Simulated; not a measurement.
# P9Sb2Cs3, a composed functional: a self-consistent calculation at fixed positions

Program: an electronic-structure code (development build), plane waves with its own PAW datasets. The cell is a known structure type with other elements put in, at an estimated volume. It was generated, and needn't be a real material.

## Input

Lengths are in Å, energies in eV and positions fractional. Keys for the starting density, mixing and convergence are left out.

```yaml
crystal:
  lattice:
    - [7.331188, 0.0, 0.0]
    - [-3.665594, 6.348999, 0.0]
    - [0.0, 0.0, 8.973987]
  atoms:
    - { symbol: P, position: [0.5, 0.5, 0.0] }
    - { symbol: P, position: [0.5, 0.0, 0.0] }
    - { symbol: P, position: [0.0, 0.5, 0.0] }
    - { symbol: Sb, position: [0.6667, 0.3333, 0.185] }
    - { symbol: Sb, position: [0.3333, 0.6667, 0.815] }
    - { symbol: Cs, position: [0.6667, 0.3333, 0.672] }
    - { symbol: Cs, position: [0.3333, 0.6667, 0.328] }
    - { symbol: Cs, position: [0.0, 0.0, 0.0] }
    - { symbol: P, position: [0.178, 0.822, 0.658] }
    - { symbol: P, position: [0.178, 0.356, 0.658] }
    - { symbol: P, position: [0.644, 0.822, 0.658] }
    - { symbol: P, position: [0.822, 0.178, 0.342] }
    - { symbol: P, position: [0.356, 0.178, 0.342] }
    - { symbol: P, position: [0.822, 0.644, 0.342] }
kpoints:
  mp_grid: { grid: [3, 3, 2], shift: [0.0, 0.0, 0.5] }
magnetization:
  spin_polarized: false
scf:
  occupations: { method: cold, width: 0.0341 }
  lower_state_search: "off"
hamiltonian:
  pseudopotentials: { kind: paw }
  xc: { exchange: { rpw86: 0.39, pbe: 0.61 }, correlation: pbesol }
basis:
  ecutwfc: 420
```

## Result

- Free energy: -36993.8575 eV per cell, -2642.4184 eV per atom (its zero depends on the PAW datasets)
- Energy extrapolated to zero smearing: -36993.8550 eV per cell
- Valence electrons: 102
- k-points at the start of the run: 6
- Spin: not polarised

Electrons near each atom are the smooth valence density's integral over a sphere (radii in Å: P 1.39, Sb 1.40, Cs 1.40). The spheres may overlap, only waves up to 11 Å⁻¹ are summed, and the values aren't ionic charges.

| Atom | Electrons |
|---|---|
| P 1 | 4.13 |
| P 2 | 4.13 |
| P 3 | 4.13 |
| Sb 4 | 13.35 |
| Sb 5 | 13.35 |
| Cs 6 | 6.70 |
| Cs 7 | 6.70 |
| Cs 8 | 6.69 |
| P 9 | 4.12 |
| P 10 | 4.12 |
| P 11 | 4.12 |
| P 12 | 4.12 |
| P 13 | 4.12 |
| P 14 | 4.12 |

Long-wave Fourier components of the smooth valence density, as its integral over the cell times exp(-iG·r), in electrons:

| h k l | d, Å | Re | Im |
|---|---|---|---|
| 0 0 1 | 8.974 | 10.2 | 0.00 |
| 0 1 0 | 6.349 | -14.9 | 0.00 |
| 1 0 0 | 6.349 | -14.9 | 0.00 |
| 1 -1 0 | 6.349 | -14.9 | 0.00 |
| 0 1 1 | 5.183 | -16.6 | 0.00 |
| 0 1 -1 | 5.183 | 15.6 | 0.00 |
| 1 0 1 | 5.183 | 15.6 | 0.00 |
| 1 0 -1 | 5.183 | -16.6 | 0.00 |
| 1 -1 1 | 5.183 | -16.6 | 0.00 |
| 1 -1 -1 | 5.183 | 15.6 | 0.00 |
| 0 0 2 | 4.487 | -14.4 | 0.00 |
| 1 1 0 | 3.666 | 25.6 | 0.00 |
| 2 -1 0 | 3.666 | 25.6 | 0.00 |
| 1 -2 0 | 3.666 | 25.6 | 0.00 |

This state isn't known to be the ground state.
